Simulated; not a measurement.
# O2S2Pr2Ni2, a composed functional: a self-consistent calculation at fixed positions

Program: an electronic-structure code (development build), plane waves with its own PAW datasets. The cell is a known structure type with other elements put in, at an estimated volume. It was generated, and needn't be a real material.

## Input

Lengths are in Å, energies in eV and positions fractional. Keys for the starting density, mixing and convergence are left out.

```yaml
crystal:
  lattice:
    - [3.923079, 0.0, 0.0]
    - [0.0, 3.923079, 0.0]
    - [0.0, 0.0, 8.399503]
  atoms:
    - { symbol: O, position: [0.75, 0.25, 0.0] }
    - { symbol: O, position: [0.25, 0.75, 0.0] }
    - { symbol: S, position: [0.25, 0.25, 0.6678] }
    - { symbol: S, position: [0.75, 0.75, 0.3322] }
    - { symbol: Pr, position: [0.25, 0.25, 0.14671] }
    - { symbol: Pr, position: [0.75, 0.75, 0.85329] }
    - { symbol: Ni, position: [0.75, 0.25, 0.5] }
    - { symbol: Ni, position: [0.25, 0.75, 0.5] }
kpoints:
  mp_grid: { grid: [5, 5, 2], shift: [0.5, 0.5, 0.5] }
magnetization:
  spin_polarized: false
scf:
  occupations: { method: gaussian, width: 0.1055 }
  lower_state_search: "off"
hamiltonian:
  pseudopotentials: { kind: paw }
  xc: { exchange: { b88: 0.36, rpw86: 0.64 }, correlation: pbesol }
total_charge: 1
basis:
  ecutwfc: 420
```

## Result

- Free energy: -28714.0600 eV per cell, -3589.2575 eV per atom (its zero depends on the PAW datasets)
- Energy extrapolated to zero smearing: -28713.9830 eV per cell
- Valence electrons: 85
- k-points at the start of the run: 6
- Spin: not polarised

Electrons near each atom are the smooth valence density's integral over a sphere (radii in Å: O 0.95, S 1.32, Pr 1.40, Ni 1.38). The spheres may overlap, only waves up to 11 Å⁻¹ are summed, and the values aren't ionic charges.

| Atom | Electrons |
|---|---|
| O 1 | 5.68 |
| O 2 | 5.68 |
| S 3 | 5.33 |
| S 4 | 5.33 |
| Pr 5 | 10.37 |
| Pr 6 | 10.37 |
| Ni 7 | 17.47 |
| Ni 8 | 17.47 |

Long-wave Fourier components of the smooth valence density, as its integral over the cell times exp(-iG·r), in electrons:

| h k l | d, Å | Re | Im |
|---|---|---|---|
| 0 0 1 | 8.399 | -14.4 | 0.00 |
| 0 0 2 | 4.200 | 32.9 | 0.00 |
| 0 1 1 | 3.554 | -5.12 | 0.00 |
| 0 1 -1 | 3.554 | 5.12 | 0.00 |
| 1 0 1 | 3.554 | -5.12 | 0.00 |
| 1 0 -1 | 3.554 | 5.12 | 0.00 |
| 0 1 2 | 2.867 | -14.1 | 0.00 |
| 0 1 -2 | 2.867 | 14.1 | 0.00 |
| 1 0 2 | 2.867 | -14.1 | 0.00 |
| 1 0 -2 | 2.867 | 14.1 | 0.00 |
| 0 0 3 | 2.800 | -22.4 | 0.00 |
| 1 1 0 | 2.774 | 20.3 | 0.00 |
| 1 -1 0 | 2.774 | -20.3 | 0.00 |
| 1 1 1 | 2.634 | -20.7 | 0.00 |

This state isn't known to be the ground state.
